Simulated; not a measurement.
# Cr2Tl2, PBE with spin-orbit coupling: a self-consistent calculation at fixed positions

Program: an electronic-structure code (development build), plane waves with its own PAW datasets. The cell is a known structure type with other elements put in, at an estimated volume. It was generated, and needn't be a real material.

## Input

Lengths are in Å, energies in eV and positions fractional. Keys for the starting density, mixing and convergence are left out.

```yaml
crystal:
  lattice:
    - [0.0, 5.921008, 5.921008]
    - [2.960504, 0.0, 2.960504]
    - [2.960504, 2.960504, 0.0]
  atoms:
    - { symbol: Cr, position: [0.0, 0.0, 0.0], spin: 1.97, spin_axis: [0.06926, 0.83768, -0.54175] }
    - { symbol: Tl, position: [0.125, 0.25, 0.25] }
    - { symbol: Cr, position: [0.5, 0.0, 0.0], spin: 1.97, spin_axis: [0.72204, -0.68992, -0.05155] }
    - { symbol: Tl, position: [0.625, 0.25, 0.25] }
kpoints:
  mp_grid: { grid: [3, 5, 5], shift: [0.5, 0.0, 0.0] }
magnetization:
  noncollinear: true
  spin_orbit: true
scf:
  occupations: { method: fermi_dirac }
hamiltonian:
  pseudopotentials: { kind: paw_fr }
  xc: pbe
basis:
  ecutwfc: 420
```

## Result

The moments were held by a constraint that the input above leaves out: spin_locking {"lock_directions": true}.

- Free energy: -29709.8136 eV per cell, -7427.4534 eV per atom (its zero depends on the PAW datasets)
- Energy extrapolated to zero smearing: -29709.7612 eV per cell
- Valence electrons: 54
- k-points at the start of the run: 75
- Spin: spinor wavefunctions
- Total spin moment of the cell: about (3.2, 0.6, -2.4) μB

Electrons near each atom are the smooth valence density's integral over a sphere (radii in Å: Cr 1.40, Tl 1.40). The spheres may overlap, only waves up to 11 Å⁻¹ are summed, and the values aren't ionic charges. The spin moments are the program's own, under a smooth weight round each atom that overlaps its neighbours', so an atom can show some of a neighbour's spin and they needn't add up to the total.

| Atom | Electrons | Spin moment (x, y, z), μB |
|---|---|---|
| Cr 1 | 13.22 | 0.23, 2.82, -1.82 |
| Tl 2 | 11.58 | 0.03, 0.06, -0.05 |
| Cr 3 | 13.22 | 2.42, -2.32, -0.17 |
| Tl 4 | 11.58 | 0.07, -0.04, -0.02 |

Long-wave Fourier components of the smooth valence density, as its integral over the cell times exp(-iG·r), in electrons:

| h k l | d, Å | Re | Im |
|---|---|---|---|
| 0 0 1 | 3.418 | 20.2 | -15.7 |
| 0 1 0 | 3.418 | 20.2 | -15.7 |
| 2 0 0 | 3.418 | 20.2 | -15.6 |
| 2 1 1 | 3.418 | 20.2 | 15.7 |
| 0 1 1 | 2.961 | 5.07 | -0.01 |
| 2 0 1 | 2.961 | 5.07 | 0.01 |
| 2 1 0 | 2.961 | 5.07 | 0.01 |
| 0 1 -1 | 2.093 | 22.3 | 0.00 |
| 2 0 -1 | 2.093 | 22.3 | 0.00 |
| 2 1 2 | 2.093 | 22.3 | 0.00 |
| 2 2 1 | 2.093 | 22.3 | 0.00 |
| 2 -1 0 | 2.093 | 22.3 | 0.00 |
| 4 1 1 | 2.093 | 22.3 | 0.00 |
| 0 1 2 | 1.785 | 11.8 | 5.84 |
